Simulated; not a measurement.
# BaSi6, LDA with spin-orbit coupling: a self-consistent calculation at fixed positions

Program: an electronic-structure code (development build), plane waves with its own PAW datasets. The cell is a known structure type with other elements put in, then strained and with its atoms displaced. It was generated, and needn't be a real material.

## Input

Lengths are in Å, energies in eV and positions fractional. Keys for the starting density, mixing and convergence are left out.

```yaml
crystal:
  lattice:
    - [5.229018, -0.102901, -0.000526]
    - [-0.102901, 5.266008, 0.048915]
    - [-0.000526, 0.048915, 5.329682]
  atoms:
    - { symbol: Ba, position: [0.000153, 0.003238, 0.988846] }
    - { symbol: Si, position: [0.194556, 0.501117, 0.503629] }
    - { symbol: Si, position: [0.503377, 0.212091, 0.496245] }
    - { symbol: Si, position: [0.798327, 0.49752, 0.489878] }
    - { symbol: Si, position: [0.498918, 0.797114, 0.506435] }
    - { symbol: Si, position: [0.511969, 0.488459, 0.205519] }
    - { symbol: Si, position: [0.502396, 0.49285, 0.802009] }
kpoints:
  mp_grid: { grid: [4, 4, 4], shift: [0.0, 0.5, 0.5] }
magnetization:
  noncollinear: true
  spin_orbit: true
scf:
  occupations: { method: fermi_dirac }
hamiltonian:
  pseudopotentials: { kind: paw_fr }
  xc: lda
basis:
  ecutwfc: 420
```

## Result

- Free energy: -9429.9746 eV per cell, -1347.1392 eV per atom (its zero depends on the PAW datasets)
- Energy extrapolated to zero smearing: -9429.8960 eV per cell
- Valence electrons: 34
- k-points at the start of the run: 32
- Spin: spinor wavefunctions, with every site's spin moment under 0.01 μB

Electrons near each atom are the smooth valence density's integral over a sphere (radii in Å: Ba 1.40, Si 1.40). The spheres may overlap, only waves up to 11 Å⁻¹ are summed, and the values aren't ionic charges.

| Atom | Electrons |
|---|---|
| Ba 1 | 7.30 |
| Si 2 | 4.21 |
| Si 3 | 4.36 |
| Si 4 | 4.40 |
| Si 5 | 4.13 |
| Si 6 | 4.29 |
| Si 7 | 4.16 |

Long-wave Fourier components of the smooth valence density, as its integral over the cell times exp(-iG·r), in electrons:

| h k l | d, Å | Re | Im |
|---|---|---|---|
| 0 0 1 | 5.329 | -2.52 | 0.36 |
| 0 1 0 | 5.262 | -2.70 | -0.54 |
| 1 0 0 | 5.226 | -2.40 | 0.33 |
| 1 -1 0 | 3.783 | 6.22 | -0.36 |
| 0 1 1 | 3.779 | 6.21 | 0.35 |
| 1 0 1 | 3.732 | 6.34 | 0.29 |
| 1 0 -1 | 3.731 | 5.81 | -0.33 |
| 0 1 -1 | 3.710 | 6.41 | -0.55 |
| 1 1 0 | 3.638 | 6.11 | -0.05 |
| 1 -1 -1 | 3.104 | 5.97 | -0.20 |
| 1 -1 1 | 3.066 | 5.19 | 0.29 |
| 1 1 1 | 3.023 | 5.10 | 0.15 |
| 1 1 -1 | 2.986 | 5.05 | -0.28 |
| 0 0 2 | 2.664 | 4.56 | 0.48 |

This state isn't known to be the ground state.
